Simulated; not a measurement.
# Hf2Hg4, a composed functional: a self-consistent calculation at fixed positions

Program: an electronic-structure code (development build), plane waves with its own PAW datasets. The cell is a known structure type with other elements put in, then strained and with its atoms displaced. It was generated, and needn't be a real material.

## Input

Lengths are in Å, energies in eV and positions fractional. Keys for the starting density, mixing and convergence are left out.

```yaml
crystal:
  lattice:
    - [-0.067978, 4.302536, 4.41025]
    - [4.216021, -0.106456, 4.448728]
    - [4.018615, 4.143607, 0.090951]
  atoms:
    - { symbol: Hf, position: [0.982743, 0.0044, 0.00051] }
    - { symbol: Hf, position: [0.224559, 0.248872, 0.257967] }
    - { symbol: Hg, position: [0.631406, 0.623622, 0.599305] }
    - { symbol: Hg, position: [0.141584, 0.634569, 0.611304] }
    - { symbol: Hg, position: [0.608767, 0.634648, 0.134051] }
    - { symbol: Hg, position: [0.618032, 0.137182, 0.63132] }
kpoints:
  mp_grid: { grid: [4, 4, 4], shift: [0.0, 0.0, 0.5] }
magnetization:
  spin_polarized: false
scf:
  occupations: { method: fermi_dirac }
  lower_state_search: "off"
hamiltonian:
  pseudopotentials: { kind: paw }
  xc: { exchange: r2scan, correlation: pbe }
basis:
  ecutwfc: 500
```

## Result

- Free energy: -86762.6705 eV per cell, -14460.4451 eV per atom (its zero depends on the PAW datasets)
- Energy extrapolated to zero smearing: -86762.5627 eV per cell
- Valence electrons: 132
- k-points at the start of the run: 32
- Spin: not polarised

Electrons near each atom are the smooth valence density's integral over a sphere (radii in Å: Hf 1.40, Hg 1.40). The spheres may overlap, only waves up to 11 Å⁻¹ are summed, and the values aren't ionic charges.

| Atom | Electrons |
|---|---|
| Hf 1 | 23.49 |
| Hf 2 | 23.50 |
| Hg 3 | 18.59 |
| Hg 4 | 18.58 |
| Hg 5 | 18.61 |
| Hg 6 | 18.56 |

Long-wave Fourier components of the smooth valence density, as its integral over the cell times exp(-iG·r), in electrons:

| h k l | d, Å | Re | Im |
|---|---|---|---|
| 0 1 0 | 5.063 | -1.06 | 1.44 |
| 1 0 0 | 5.000 | -0.70 | 1.81 |
| 1 1 1 | 4.887 | -7.71 | 3.34 |
| 0 0 1 | 4.752 | -5.54 | -1.67 |
| 1 1 0 | 4.382 | 3.47 | -2.02 |
| 1 0 1 | 4.270 | 1.53 | 0.01 |
| 0 1 1 | 4.144 | 6.61 | 0.28 |
| 2 1 1 | 3.079 | 34.2 | 9.98 |
| 1 -1 0 | 3.072 | 34.5 | 5.51 |
| 1 2 1 | 3.058 | 34.8 | 0.46 |
| 0 1 -1 | 3.038 | 34.3 | -2.68 |
| 1 0 -1 | 2.965 | 33.6 | 4.40 |
| 1 1 2 | 2.884 | 33.7 | -1.50 |
| 1 2 0 | 2.652 | 28.3 | 32.9 |

This state isn't known to be the ground state.
